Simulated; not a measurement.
# Ba2ReO6Br, PBEsol: a self-consistent calculation at fixed positions

Program: an electronic-structure code (development build), plane waves with its own PAW datasets. The cell is a known structure type with other elements put in, at an estimated volume. It was generated, and needn't be a real material.

## Input

Lengths are in Å, energies in eV and positions fractional. Keys for the starting density, mixing and convergence are left out.

```yaml
crystal:
  lattice:
    - [0.0, 4.243934, 4.243934]
    - [4.243934, 0.0, 4.243934]
    - [4.243934, 4.243934, 0.0]
  atoms:
    - { symbol: Ba, position: [0.25, 0.25, 0.25] }
    - { symbol: Ba, position: [0.75, 0.75, 0.75] }
    - { symbol: Re, position: [0.0, 0.0, 0.0] }
    - { symbol: O, position: [0.7575, 0.2425, 0.2425] }
    - { symbol: O, position: [0.2425, 0.7575, 0.2425] }
    - { symbol: O, position: [0.2425, 0.7575, 0.7575] }
    - { symbol: O, position: [0.7575, 0.2425, 0.7575] }
    - { symbol: O, position: [0.2425, 0.2425, 0.7575] }
    - { symbol: O, position: [0.7575, 0.7575, 0.2425] }
    - { symbol: Br, position: [0.5, 0.5, 0.5] }
kpoints:
  mp_grid: { grid: [4, 4, 4], shift: [0.0, 0.0, 0.0] }
magnetization:
  spin_polarized: false
scf:
  occupations: { method: fermi_dirac }
  lower_state_search: "off"
hamiltonian:
  pseudopotentials: { kind: paw }
  xc: pbesol
basis:
  ecutwfc: 420
```

## Result

- Free energy: -28563.0030 eV per cell, -2856.3003 eV per atom (its zero depends on the PAW datasets)
- Energy extrapolated to zero smearing: -28562.8860 eV per cell
- Valence electrons: 78
- k-points at the start of the run: 8
- Spin: not polarised

Electrons near each atom are the smooth valence density's integral over a sphere (radii in Å: Ba 1.40, Re 1.40, O 0.95, Br 1.40). The spheres may overlap, only waves up to 11 Å⁻¹ are summed, and the values aren't ionic charges.

| Atom | Electrons |
|---|---|
| Ba 1 | 7.33 |
| Ba 2 | 7.33 |
| Re 3 | 13.76 |
| O 4 | 5.57 |
| O 5 | 5.57 |
| O 6 | 5.57 |
| O 7 | 5.57 |
| O 8 | 5.57 |
| O 9 | 5.57 |
| Br 10 | 6.09 |

Long-wave Fourier components of the smooth valence density, as its integral over the cell times exp(-iG·r), in electrons:

| h k l | d, Å | Re | Im |
|---|---|---|---|
| 0 0 1 | 4.901 | 8.22 | 0.00 |
| 0 1 0 | 4.901 | 8.22 | 0.00 |
| 1 0 0 | 4.901 | 8.22 | 0.00 |
| 1 1 1 | 4.901 | 8.22 | 0.00 |
| 0 1 1 | 4.244 | 14.3 | 0.00 |
| 1 0 1 | 4.244 | 14.3 | 0.00 |
| 1 1 0 | 4.244 | 14.3 | 0.00 |
| 0 1 -1 | 3.001 | 8.64 | 0.00 |
| 1 0 -1 | 3.001 | 8.64 | 0.00 |
| 1 1 2 | 3.001 | 8.64 | 0.00 |
| 1 2 1 | 3.001 | 8.64 | 0.00 |
| 1 -1 0 | 3.001 | 8.64 | 0.00 |
| 2 1 1 | 3.001 | 8.64 | 0.00 |
| 0 1 2 | 2.559 | 4.41 | 0.00 |

This state isn't known to be the ground state.
